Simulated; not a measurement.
# Rb2RuCl6, r2SCAN: a self-consistent calculation at fixed positions

Program: an electronic-structure code (development build), plane waves with its own PAW datasets. The cell is disordered. It was generated, and needn't be a real material.

## Input

Lengths are in Å, energies in eV and positions fractional. Keys for the starting density, mixing and convergence are left out.

```yaml
crystal:
  lattice:
    - [6.991757, 0.529103, -0.126938]
    - [-0.795499, 5.988358, 0.86446]
    - [-0.259618, -0.831964, 6.462176]
  atoms:
    - { symbol: Rb, position: [0.896952, 0.40134, 0.170009] }
    - { symbol: Rb, position: [0.377222, 0.512109, 0.828678] }
    - { symbol: Ru, position: [0.751705, 0.161456, 0.66412] }
    - { symbol: Cl, position: [0.074251, 0.815967, 0.524658] }
    - { symbol: Cl, position: [0.190645, 0.992889, 0.952118] }
    - { symbol: Cl, position: [0.37078, 0.390762, 0.330665] }
    - { symbol: Cl, position: [0.702144, 0.895758, 0.035334] }
    - { symbol: Cl, position: [0.369093, 0.885611, 0.302379] }
    - { symbol: Cl, position: [0.706354, 0.720237, 0.510966] }
kpoints:
  mp_grid: { grid: [3, 3, 3], shift: [0.5, 0.5, 0.0] }
magnetization:
  spin_polarized: false
scf:
  occupations: { method: fermi_dirac }
  lower_state_search: "off"
hamiltonian:
  pseudopotentials: { kind: paw }
  xc: r2scan
basis:
  ecutwfc: 500
```

## Result

- Free energy: -18949.2637 eV per cell, -2105.4737 eV per atom (its zero depends on the PAW datasets)
- Energy extrapolated to zero smearing: -18949.1050 eV per cell
- Valence electrons: 76
- k-points at the start of the run: 14
- Spin: not polarised

Electrons near each atom are the smooth valence density's integral over a sphere (radii in Å: Rb 1.40, Ru 1.40, Cl 1.28). The spheres may overlap, only waves up to 11 Å⁻¹ are summed, and the values aren't ionic charges.

| Atom | Electrons |
|---|---|
| Rb 1 | 7.44 |
| Rb 2 | 7.45 |
| Ru 3 | 14.40 |
| Cl 4 | 6.02 |
| Cl 5 | 6.07 |
| Cl 6 | 6.13 |
| Cl 7 | 6.10 |
| Cl 8 | 5.95 |
| Cl 9 | 6.05 |

Long-wave Fourier components of the smooth valence density, as its integral over the cell times exp(-iG·r), in electrons:

| h k l | d, Å | Re | Im |
|---|---|---|---|
| 1 0 0 | 6.986 | -3.56 | 7.72 |
| 0 0 1 | 6.505 | -5.37 | 2.77 |
| 0 1 0 | 6.091 | 6.42 | 0.04 |
| 1 0 -1 | 4.926 | 8.55 | -6.10 |
| 1 -1 0 | 4.727 | -3.83 | 6.64 |
| 1 0 1 | 4.611 | -7.90 | -6.00 |
| 0 1 1 | 4.483 | 5.49 | 3.63 |
| 1 1 0 | 4.466 | 10.8 | 4.13 |
| 0 1 -1 | 4.410 | -5.12 | -7.33 |
| 1 -1 -1 | 3.933 | 8.06 | 2.71 |
| 1 1 -1 | 3.735 | 5.89 | -21.4 |
| 1 -1 1 | 3.723 | -3.94 | 2.64 |
| 1 1 1 | 3.631 | -15.7 | 7.65 |
| 2 0 0 | 3.493 | -17.5 | 7.50 |

This state isn't known to be the ground state.
